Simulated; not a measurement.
# Dy3Mg3Tl3, PBE: a self-consistent calculation at fixed positions

Program: an electronic-structure code (development build), plane waves with its own PAW datasets. The cell is a known structure type with other elements put in, at an estimated volume. It was generated, and needn't be a real material.

## Input

Lengths are in Å, energies in eV and positions fractional. Keys for the starting density, mixing and convergence are left out.

```yaml
crystal:
  lattice:
    - [7.55516117, 0.0, 0.0]
    - [-3.77758058, 6.54296468, 0.0]
    - [0.0, 0.0, 4.62070646]
  atoms:
    - { symbol: Dy, position: [0.42374, 0.0, 0.0] }
    - { symbol: Dy, position: [0.57626, 0.57626, 0.0] }
    - { symbol: Dy, position: [0.0, 0.42374, 0.0] }
    - { symbol: Mg, position: [0.7552, 0.0, 0.5] }
    - { symbol: Mg, position: [0.2448, 0.2448, 0.5] }
    - { symbol: Mg, position: [0.0, 0.7552, 0.5] }
    - { symbol: Tl, position: [0.0, 0.0, 0.0] }
    - { symbol: Tl, position: [0.6667, 0.3333, 0.5] }
    - { symbol: Tl, position: [0.3333, 0.6667, 0.5] }
kpoints:
  mp_grid: { grid: [3, 3, 4], shift: [0.0, 0.0, 0.5] }
magnetization:
  spin_polarized: false
scf:
  occupations: { method: methfessel_paxton, width: 0.0763 }
hamiltonian:
  pseudopotentials: { kind: paw }
  xc: pbe
basis:
  ecutwfc: 420
```

## Result

- Free energy: -71910.7414 eV per cell, -7990.0824 eV per atom (its zero depends on the PAW datasets)
- Energy extrapolated to zero smearing: -71910.7297 eV per cell
- Valence electrons: 129
- k-points at the start of the run: 18 (the crystal's symmetry wasn't imposed)
- Spin: not polarised

Electrons near each atom are the smooth valence density's integral over a sphere (radii in Å: Dy 1.40, Mg 1.40, Tl 1.40). The spheres may overlap, only waves up to 11 Å⁻¹ are summed, and the values aren't ionic charges.

| Atom | Electrons |
|---|---|
| Dy 1 | 17.86 |
| Dy 2 | 17.86 |
| Dy 3 | 17.86 |
| Mg 4 | 8.97 |
| Mg 5 | 8.97 |
| Mg 6 | 8.97 |
| Tl 7 | 11.49 |
| Tl 8 | 11.52 |
| Tl 9 | 11.52 |

Long-wave Fourier components of the smooth valence density, as its integral over the cell times exp(-iG·r), in electrons:

| h k l | d, Å | Re | Im |
|---|---|---|---|
| 0 1 0 | 6.543 | -4.12 | 0.00 |
| 1 0 0 | 6.543 | -4.12 | 0.00 |
| 1 -1 0 | 6.543 | -4.13 | 0.00 |
| 0 0 1 | 4.621 | 13.1 | 0.00 |
| 1 1 0 | 3.778 | 1.08 | -10.3 |
| 1 -2 0 | 3.778 | 1.08 | -10.3 |
| 2 -1 0 | 3.778 | 1.08 | 10.3 |
| 0 1 1 | 3.774 | -2.43 | 0.00 |
| 0 1 -1 | 3.774 | -2.44 | 0.00 |
| 1 0 1 | 3.774 | -2.44 | 0.00 |
| 1 0 -1 | 3.774 | -2.43 | 0.00 |
| 1 -1 1 | 3.774 | -2.43 | 0.00 |
| 1 -1 -1 | 3.774 | -2.42 | 0.00 |
| 0 2 0 | 3.272 | 21.4 | 0.00 |

This state isn't known to be the ground state.
